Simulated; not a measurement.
# PtAs2Cl6, r2SCAN: a self-consistent calculation at fixed positions

Program: an electronic-structure code (development build), plane waves with its own PAW datasets. The cell is a known structure type with other elements put in, at an estimated volume, with no exact symmetry. It was generated, and needn't be a real material.

## Input

Lengths are in Å, energies in eV and positions fractional. Keys for the starting density, mixing and convergence are left out.

```yaml
crystal:
  lattice:
    - [0.00088559, 4.47500794, 4.4719835]
    - [4.45681983, 0.01305349, 4.45981659]
    - [4.47236601, 4.47838621, -0.00249269]
  atoms:
    - { symbol: Pt, position: [0.981042, 0.019253, 0.003266] }
    - { symbol: As, position: [0.242274, 0.232156, 0.221698] }
    - { symbol: As, position: [0.757282, 0.730192, 0.759027] }
    - { symbol: Cl, position: [0.794015, 0.241791, 0.22804] }
    - { symbol: Cl, position: [0.249198, 0.777187, 0.212492] }
    - { symbol: Cl, position: [0.225271, 0.777954, 0.771289] }
    - { symbol: Cl, position: [0.771802, 0.256737, 0.776915] }
    - { symbol: Cl, position: [0.24796, 0.239614, 0.749427] }
    - { symbol: Cl, position: [0.7361, 0.782904, 0.235382] }
kpoints:
  mp_grid: { grid: [4, 4, 4], shift: [0.0, 0.0, 0.0] }
magnetization:
  spin_polarized: false
scf:
  occupations: { method: fermi_dirac }
  lower_state_search: "off"
hamiltonian:
  pseudopotentials: { kind: paw }
  xc: r2scan
basis:
  ecutwfc: 500
```

## Result

- Free energy: -28761.8818 eV per cell, -3195.7646 eV per atom (its zero depends on the PAW datasets)
- Energy extrapolated to zero smearing: -28761.7913 eV per cell
- Valence electrons: 90
- k-points at the start of the run: 36
- Spin: not polarised

Electrons near each atom are the smooth valence density's integral over a sphere (radii in Å: Pt 1.40, As 1.40, Cl 1.28). The spheres may overlap, only waves up to 11 Å⁻¹ are summed, and the values aren't ionic charges.

| Atom | Electrons |
|---|---|
| Pt 1 | 18.71 |
| As 2 | 13.46 |
| As 3 | 13.45 |
| Cl 4 | 6.62 |
| Cl 5 | 6.42 |
| Cl 6 | 6.45 |
| Cl 7 | 6.76 |
| Cl 8 | 6.36 |
| Cl 9 | 6.38 |

Long-wave Fourier components of the smooth valence density, as its integral over the cell times exp(-iG·r), in electrons:

| h k l | d, Å | Re | Im |
|---|---|---|---|
| 0 0 1 | 5.167 | 21.9 | 0.02 |
| 1 1 1 | 5.163 | 14.1 | -1.41 |
| 1 0 0 | 5.161 | 18.6 | 1.48 |
| 0 1 0 | 5.143 | 17.9 | -2.01 |
| 1 0 1 | 4.470 | 0.26 | 0.62 |
| 1 1 0 | 4.467 | -0.33 | -5.63 |
| 0 1 1 | 4.464 | 0.26 | -6.60 |
| 1 1 2 | 3.165 | 23.5 | 6.35 |
| 2 1 1 | 3.163 | 23.6 | 4.32 |
| 1 0 -1 | 3.163 | 24.3 | 0.07 |
| 0 1 -1 | 3.156 | 24.3 | 1.41 |
| 1 -1 0 | 3.153 | 23.9 | 0.85 |
| 1 2 1 | 3.152 | 22.9 | 4.23 |
| 2 1 2 | 2.699 | 12.2 | 2.61 |

This state isn't known to be the ground state.
